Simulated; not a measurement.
# N4S4Sr2C4, PBE: a self-consistent calculation at fixed positions

Program: an electronic-structure code (development build), plane waves with its own PAW datasets. The cell matches entry 1532305 of the Crystallography Open Database, at 1.002 times its volume per atom.

## Input

Lengths are in Å, energies in eV and positions fractional. Keys for the starting density, mixing and convergence are left out.

```yaml
crystal:
  lattice:
    - [4.93163, 3.317278, 0.0]
    - [4.93163, -3.317278, 0.0]
    - [0.184675, 0.0, -8.200788]
  atoms:
    - { symbol: "N", position: [0.7204, 0.1626, 0.4471] }
    - { symbol: "N", position: [0.8374, 0.2796, 0.0529] }
    - { symbol: "N", position: [0.2796, 0.8374, 0.5529] }
    - { symbol: "N", position: [0.1626, 0.7204, 0.9471] }
    - { symbol: S, position: [0.2433, 0.3501, 0.3261] }
    - { symbol: S, position: [0.6499, 0.7567, 0.1739] }
    - { symbol: S, position: [0.7567, 0.6499, 0.6739] }
    - { symbol: S, position: [0.3501, 0.2433, 0.8261] }
    - { symbol: Sr, position: [0.098, 0.902, 0.25] }
    - { symbol: Sr, position: [0.902, 0.098, 0.75] }
    - { symbol: C, position: [0.5198, 0.2412, 0.3972] }
    - { symbol: C, position: [0.7588, 0.4802, 0.1028] }
    - { symbol: C, position: [0.4802, 0.7588, 0.6028] }
    - { symbol: C, position: [0.2412, 0.5198, 0.8972] }
kpoints:
  mp_grid: { grid: [3, 3, 3], shift: [0.0, 0.0, 0.5] }
magnetization:
  spin_polarized: false
scf:
  occupations: { method: fermi_dirac }
  lower_state_search: "off"
hamiltonian:
  pseudopotentials: { kind: paw }
  xc: pbe
basis:
  ecutwfc: 420
```

## Result

- Free energy: -13242.7064 eV per cell, -945.9076 eV per atom (its zero depends on the PAW datasets)
- Energy extrapolated to zero smearing: -13242.7064 eV per cell
- Valence electrons: 80
- k-points at the start of the run: 10
- Spin: not polarised

Electrons near each atom are the smooth valence density's integral over a sphere (radii in Å: N 1.02, S 1.32, Sr 1.40, C 1.06). The spheres may overlap, only waves up to 11 Å⁻¹ are summed, and the values aren't ionic charges.

| Atom | Electrons |
|---|---|
| N 1 | 5.32 |
| N 2 | 5.32 |
| N 3 | 5.32 |
| N 4 | 5.32 |
| S 5 | 5.67 |
| S 6 | 5.67 |
| S 7 | 5.67 |
| S 8 | 5.67 |
| Sr 9 | 7.98 |
| Sr 10 | 7.98 |
| C 11 | 4.80 |
| C 12 | 4.80 |
| C 13 | 4.80 |
| C 14 | 4.80 |

Long-wave Fourier components of the smooth valence density, as its integral over the cell times exp(-iG·r), in electrons:

| h k l | d, Å | Re | Im |
|---|---|---|---|
| 0 1 0 | 5.505 | 3.91 | 0.00 |
| 1 0 0 | 5.505 | 3.91 | 0.00 |
| 1 1 0 | 4.930 | 13.2 | 0.00 |
| 0 1 1 | 4.597 | -8.28 | 0.00 |
| 1 0 1 | 4.597 | 8.28 | 0.00 |
| 0 1 -1 | 4.544 | -8.22 | 0.00 |
| 1 0 -1 | 4.544 | 8.22 | 0.00 |
| 0 0 2 | 4.100 | -5.00 | 0.00 |
| 1 -1 0 | 3.317 | -2.22 | 0.00 |
| 0 1 2 | 3.308 | 6.76 | 0.00 |
| 1 0 2 | 3.308 | 6.76 | 0.00 |
| 0 1 -2 | 3.269 | -17.8 | 0.00 |
| 1 0 -2 | 3.269 | -17.8 | 0.00 |
| 1 1 2 | 3.188 | -15.9 | 0.00 |

This state isn't known to be the ground state.
